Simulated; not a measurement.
# V2O8W2, r2SCAN: a self-consistent calculation at fixed positions

Program: an electronic-structure code (development build), plane waves with its own PAW datasets. The cell is a known structure type with other elements put in, at an estimated volume. It was generated, and needn't be a real material.

## Input

Lengths are in Å, energies in eV and positions fractional. Keys for the starting density, mixing and convergence are left out.

```yaml
crystal:
  lattice:
    - [4.67416274, 0.0, 0.0]
    - [0.0, 5.75286179, 0.0]
    - [-0.00261234, 0.0, 4.98677642]
  atoms:
    - { symbol: V, position: [0.5, 0.6616, 0.25] }
    - { symbol: V, position: [0.5, 0.3384, 0.75] }
    - { symbol: O, position: [0.2241, 0.1105, 0.9204] }
    - { symbol: O, position: [0.7759, 0.1105, 0.5796] }
    - { symbol: O, position: [0.7759, 0.8895, 0.0796] }
    - { symbol: O, position: [0.2241, 0.8895, 0.4204] }
    - { symbol: O, position: [0.2644, 0.3772, 0.3953] }
    - { symbol: O, position: [0.7356, 0.3772, 0.1047] }
    - { symbol: O, position: [0.7356, 0.6228, 0.6047] }
    - { symbol: O, position: [0.2644, 0.6228, 0.8953] }
    - { symbol: W, position: [0.0, 0.1786, 0.25] }
    - { symbol: W, position: [0.0, 0.8214, 0.75] }
kpoints:
  mp_grid: { grid: [4, 3, 4], shift: [0.5, 0.0, 0.0] }
magnetization:
  spin_polarized: false
scf:
  occupations: { method: fermi_dirac, width: 0.0569 }
  lower_state_search: "off"
hamiltonian:
  pseudopotentials: { kind: paw }
  xc: r2scan
basis:
  ecutwfc: 500
```

## Result

- Free energy: -31182.4711 eV per cell, -2598.5393 eV per atom (its zero depends on the PAW datasets)
- Energy extrapolated to zero smearing: -31182.3984 eV per cell
- Valence electrons: 102
- k-points at the start of the run: 16
- Spin: not polarised

Electrons near each atom are the smooth valence density's integral over a sphere (radii in Å: V 1.40, O 0.95, W 1.40). The spheres may overlap, only waves up to 11 Å⁻¹ are summed, and the values aren't ionic charges.

| Atom | Electrons |
|---|---|
| V 1 | 12.36 |
| V 2 | 12.36 |
| O 3 | 5.78 |
| O 4 | 5.78 |
| O 5 | 5.78 |
| O 6 | 5.78 |
| O 7 | 5.82 |
| O 8 | 5.82 |
| O 9 | 5.82 |
| O 10 | 5.82 |
| W 11 | 13.23 |
| W 12 | 13.23 |

Long-wave Fourier components of the smooth valence density, as its integral over the cell times exp(-iG·r), in electrons:

| h k l | d, Å | Re | Im |
|---|---|---|---|
| 0 1 0 | 5.753 | -0.79 | 0.00 |
| 1 0 0 | 4.674 | 1.08 | 0.00 |
| 0 1 1 | 3.768 | -2.22 | 0.00 |
| 0 1 -1 | 3.768 | 2.22 | 0.00 |
| 1 1 0 | 3.628 | 20.8 | 0.00 |
| 1 -1 0 | 3.628 | 20.8 | 0.00 |
| 1 1 -1 | 2.934 | 24.6 | 0.00 |
| 1 -1 -1 | 2.934 | -24.6 | 0.00 |
| 1 1 1 | 2.933 | -24.8 | 0.00 |
| 1 -1 1 | 2.933 | 24.8 | 0.00 |
| 0 2 0 | 2.876 | -12.0 | 0.00 |
| 0 0 2 | 2.493 | -13.3 | 0.00 |
| 0 2 1 | 2.492 | -4.86 | 0.00 |
| 0 2 -1 | 2.492 | 4.86 | 0.00 |

This state isn't known to be the ground state.
